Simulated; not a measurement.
# K3Au2PdSb2, a composed functional: a self-consistent calculation at fixed positions

Program: an electronic-structure code (development build), plane waves with its own PAW datasets. The cell is a crystal's, with a point defect. It was generated, and needn't be a real material.

## Input

Lengths are in Å, energies in eV and positions fractional. Keys for the starting density, mixing and convergence are left out.

```yaml
crystal:
  lattice:
    - [6.180951, -0.008821, -0.014923]
    - [-3.098114, 5.339242, 0.000219]
    - [-3.110293, 1.773009, 7.183854]
  atoms:
    - { symbol: K, position: [0.490936, 0.475685, 0.526245] }
    - { symbol: Au, position: [0.470301, 0.971024, 0.991918] }
    - { symbol: Pd, position: [0.96907, 0.48399, 0.996822] }
    - { symbol: Au, position: [0.475134, 0.500313, 0.016685] }
    - { symbol: Sb, position: [0.280923, 0.714325, 0.752029] }
    - { symbol: Sb, position: [0.705614, 0.216716, 0.261216] }
    - { symbol: K, position: [0.052726, 0.876354, 0.280565] }
    - { symbol: K, position: [0.951942, 0.041684, 0.787259] }
kpoints:
  mp_grid: { grid: [4, 4, 3], shift: [0.5, 0.0, 0.0] }
magnetization:
  spin_polarized: false
scf:
  occupations: { method: gaussian, width: 0.0206 }
  lower_state_search: "off"
hamiltonian:
  pseudopotentials: { kind: paw }
  xc: { exchange: r2scan, correlation: pbe }
basis:
  ecutwfc: 500
```

## Result

- Free energy: -50935.9549 eV per cell, -6366.9944 eV per atom (its zero depends on the PAW datasets)
- Energy extrapolated to zero smearing: -50935.9545 eV per cell
- Valence electrons: 113
- k-points at the start of the run: 24
- Spin: not polarised

Electrons near each atom are the smooth valence density's integral over a sphere (radii in Å: K 1.40, Au 1.40, Pd 1.40, Sb 1.40). The spheres may overlap, only waves up to 11 Å⁻¹ are summed, and the values aren't ionic charges.

| Atom | Electrons |
|---|---|
| K 1 | 7.81 |
| Au 2 | 17.96 |
| Pd 3 | 17.20 |
| Au 4 | 18.16 |
| Sb 5 | 13.55 |
| Sb 6 | 13.26 |
| K 7 | 7.85 |
| K 8 | 7.87 |

Long-wave Fourier components of the smooth valence density, as its integral over the cell times exp(-iG·r), in electrons:

| h k l | d, Å | Re | Im |
|---|---|---|---|
| 0 0 1 | 7.179 | 43.1 | 0.64 |
| 1 -1 -1 | 5.200 | -5.74 | 1.75 |
| 0 1 0 | 5.182 | -10.9 | 3.38 |
| 1 0 0 | 5.178 | -15.7 | -3.32 |
| 1 0 -1 | 4.796 | -27.5 | -3.05 |
| 1 -1 0 | 4.789 | -22.6 | 1.88 |
| 0 1 1 | 4.775 | -25.0 | -0.50 |
| 1 -1 -2 | 3.802 | 3.78 | 3.99 |
| 0 1 -1 | 3.795 | 7.32 | 3.94 |
| 1 0 1 | 3.782 | 9.11 | -0.94 |
| 0 0 2 | 3.589 | 14.3 | 3.73 |
| 1 0 -2 | 3.362 | -21.1 | -9.22 |
| 1 -1 1 | 3.352 | -28.8 | 4.53 |
| 0 1 2 | 3.347 | -25.9 | 7.24 |

This state isn't known to be the ground state.
